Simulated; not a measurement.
# Ca8F15, r2SCAN: a self-consistent calculation at fixed positions

Program: an electronic-structure code (development build), plane waves with its own PAW datasets. The cell is a crystal's, with a point defect. It was generated, and needn't be a real material.

## Input

Lengths are in Å, energies in eV and positions fractional. Keys for the starting density, mixing and convergence are left out.

```yaml
crystal:
  lattice:
    - [0.0, 5.44837897, 5.44837897]
    - [5.44837897, 0.0, 5.44837897]
    - [5.44837897, 5.44837897, 0.0]
  atoms:
    - { symbol: Ca, position: [0.0, 0.0, 0.0], spin: 0.25 }
    - { symbol: Ca, position: [0.0, 0.0, 0.5], spin: 0.25 }
    - { symbol: Ca, position: [0.0, 0.5, 0.0], spin: 0.25 }
    - { symbol: Ca, position: [0.0, 0.5, 0.5] }
    - { symbol: Ca, position: [0.5, 0.0, 0.0], spin: 0.25 }
    - { symbol: Ca, position: [0.5, 0.0, 0.5] }
    - { symbol: Ca, position: [0.5, 0.5, 0.0] }
    - { symbol: Ca, position: [0.5, 0.5, 0.5] }
    - { symbol: F, position: [0.125, 0.125, 0.125] }
    - { symbol: F, position: [0.125, 0.125, 0.625] }
    - { symbol: F, position: [0.125, 0.625, 0.125] }
    - { symbol: F, position: [0.125, 0.625, 0.625] }
    - { symbol: F, position: [0.625, 0.125, 0.125] }
    - { symbol: F, position: [0.625, 0.125, 0.625] }
    - { symbol: F, position: [0.625, 0.625, 0.125] }
    - { symbol: F, position: [0.625, 0.625, 0.625] }
    - { symbol: F, position: [0.375, 0.375, 0.375] }
    - { symbol: F, position: [0.375, 0.375, 0.875] }
    - { symbol: F, position: [0.375, 0.875, 0.375] }
    - { symbol: F, position: [0.375, 0.875, 0.875] }
    - { symbol: F, position: [0.875, 0.375, 0.375] }
    - { symbol: F, position: [0.875, 0.375, 0.875] }
    - { symbol: F, position: [0.875, 0.875, 0.375] }
kpoints:
  mp_grid: { grid: [3, 3, 3], shift: [0.0, 0.0, 0.0] }
magnetization:
  spin_polarized: true
scf:
  occupations: { method: fermi_dirac, width: 0.0563 }
hamiltonian:
  pseudopotentials: { kind: paw }
  xc: r2scan
basis:
  ecutwfc: 500
```

## Result

- Free energy: -26771.0566 eV per cell, -1163.9590 eV per atom (its zero depends on the PAW datasets)
- Energy extrapolated to zero smearing: -26771.0566 eV per cell
- Valence electrons: 185
- k-points at the start of the run: 4
- Spin: collinear
- Total spin moment of the cell: about 1.0 μB

Electrons near each atom are the smooth valence density's integral over a sphere (radii in Å: Ca 1.40, F 0.96). The spheres may overlap, only waves up to 11 Å⁻¹ are summed, and the values aren't ionic charges. The spin moments are the program's own, from other spheres that don't overlap.

| Atom | Electrons | Spin moment, μB |
|---|---|---|
| Ca 1 | 8.48 | 0.03 |
| Ca 2 | 8.48 | 0.03 |
| Ca 3 | 8.48 | 0.03 |
| Ca 4 | 8.49 | 0.00 |
| Ca 5 | 8.48 | 0.03 |
| Ca 6 | 8.49 | 0.00 |
| Ca 7 | 8.49 | 0.00 |
| Ca 8 | 8.49 | 0.00 |
| F 9 | 6.77 | 0.01 |
| F 10 | 6.77 | 0.01 |
| F 11 | 6.77 | 0.01 |
| F 12 | 6.77 | 0.01 |
| F 13 | 6.77 | 0.01 |
| F 14 | 6.77 | 0.01 |
| F 15 | 6.77 | 0.01 |
| F 16 | 6.77 | 0.00 |
| F 17 | 6.77 | 0.00 |
| F 18 | 6.77 | 0.00 |
| F 19 | 6.77 | 0.00 |
| F 20 | 6.77 | 0.00 |
| F 21 | 6.77 | 0.00 |
| F 22 | 6.77 | 0.00 |
| F 23 | 6.77 | 0.00 |

Long-wave Fourier components of the smooth valence density, as its integral over the cell times exp(-iG·r), in electrons:

| h k l | d, Å | Re | Im |
|---|---|---|---|
| 0 0 1 | 6.291 | -4.68 | -4.67 |
| 0 1 0 | 6.291 | -4.68 | -4.67 |
| 1 0 0 | 6.291 | -4.68 | -4.67 |
| 1 1 1 | 6.291 | 4.68 | -4.67 |
| 0 1 1 | 5.448 | 0.00 | -6.51 |
| 1 0 1 | 5.448 | 0.00 | -6.51 |
| 1 1 0 | 5.448 | 0.00 | -6.51 |
| 0 1 -1 | 3.853 | -6.01 | 0.00 |
| 1 0 -1 | 3.853 | -6.01 | 0.00 |
| 1 1 2 | 3.853 | 6.01 | 0.00 |
| 1 2 1 | 3.853 | 6.01 | 0.00 |
| 1 -1 0 | 3.853 | -6.01 | 0.00 |
| 2 1 1 | 3.853 | 6.01 | 0.00 |
| 0 1 2 | 3.285 | 4.02 | -4.04 |

This state isn't known to be the ground state.
